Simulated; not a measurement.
# Au4Pb2P4, a composed functional: a self-consistent calculation at fixed positions

Program: an electronic-structure code (development build), plane waves with its own PAW datasets. The cell is strained, with displaced atoms. It was generated, and needn't be a real material.

## Input

Lengths are in Å, energies in eV and positions fractional. Keys for the starting density, mixing and convergence are left out.

```yaml
crystal:
  lattice:
    - [3.295351, 0.064301, 0.01278]
    - [1.53471, -5.480719, 0.087787]
    - [-0.044299, 0.160602, -11.433998]
  atoms:
    - { symbol: Au, position: [0.236787, 0.523513, 0.745708] }
    - { symbol: Au, position: [0.773429, 0.42352, 0.251781] }
    - { symbol: Au, position: [0.017288, 0.013873, 3.6e-05] }
    - { symbol: Au, position: [0.007439, 0.988774, 0.503897] }
    - { symbol: Pb, position: [0.451146, 0.064553, 0.745107] }
    - { symbol: Pb, position: [0.524575, 0.949901, 0.259119] }
    - { symbol: P, position: [0.17487, 0.613736, 0.947155] }
    - { symbol: P, position: [0.775118, 0.389885, 0.465117] }
    - { symbol: P, position: [0.770955, 0.429597, 0.037411] }
    - { symbol: P, position: [0.176587, 0.58716, 0.538647] }
kpoints:
  mp_grid: { grid: [6, 3, 2], shift: [0.5, 0.5, 0.0] }
magnetization:
  spin_polarized: false
scf:
  occupations: { method: fermi_dirac }
  lower_state_search: "off"
hamiltonian:
  pseudopotentials: { kind: paw }
  xc: { exchange: { pbe: 0.63, slater: 0.37 }, correlation: lda }
basis:
  ecutwfc: 420
```

## Result

- Free energy: -79138.2741 eV per cell, -7913.8274 eV per atom (its zero depends on the PAW datasets)
- Energy extrapolated to zero smearing: -79138.2096 eV per cell
- Valence electrons: 124
- k-points at the start of the run: 18
- Spin: not polarised

Electrons near each atom are the smooth valence density's integral over a sphere (radii in Å: Au 1.40, Pb 1.40, P 1.39). The spheres may overlap, only waves up to 11 Å⁻¹ are summed, and the values aren't ionic charges.

| Atom | Electrons |
|---|---|
| Au 1 | 18.08 |
| Au 2 | 17.91 |
| Au 3 | 18.03 |
| Au 4 | 18.10 |
| Pb 5 | 12.08 |
| Pb 6 | 11.99 |
| P 7 | 5.11 |
| P 8 | 5.18 |
| P 9 | 4.97 |
| P 10 | 5.23 |

Long-wave Fourier components of the smooth valence density, as its integral over the cell times exp(-iG·r), in electrons:

| h k l | d, Å | Re | Im |
|---|---|---|---|
| 0 0 1 | 11.430 | -1.98 | 0.99 |
| 0 0 2 | 5.715 | -9.88 | -0.28 |
| 0 1 0 | 5.508 | 11.0 | -5.96 |
| 0 1 -1 | 5.019 | 3.61 | 0.35 |
| 0 1 1 | 4.907 | -4.31 | -3.23 |
| 0 1 -2 | 4.025 | 30.3 | 4.84 |
| 0 1 2 | 3.910 | 29.1 | 5.38 |
| 0 0 3 | 3.810 | 3.50 | 1.59 |
| 1 0 0 | 3.191 | 14.4 | -2.77 |
| 0 1 -3 | 3.177 | 2.00 | -3.55 |
| 1 1 0 | 3.121 | 15.6 | -1.62 |
| 0 1 3 | 3.092 | -0.07 | 0.45 |
| 1 0 1 | 3.073 | 29.5 | -0.35 |
| 1 0 -1 | 3.073 | -28.5 | -0.64 |

This state isn't known to be the ground state.
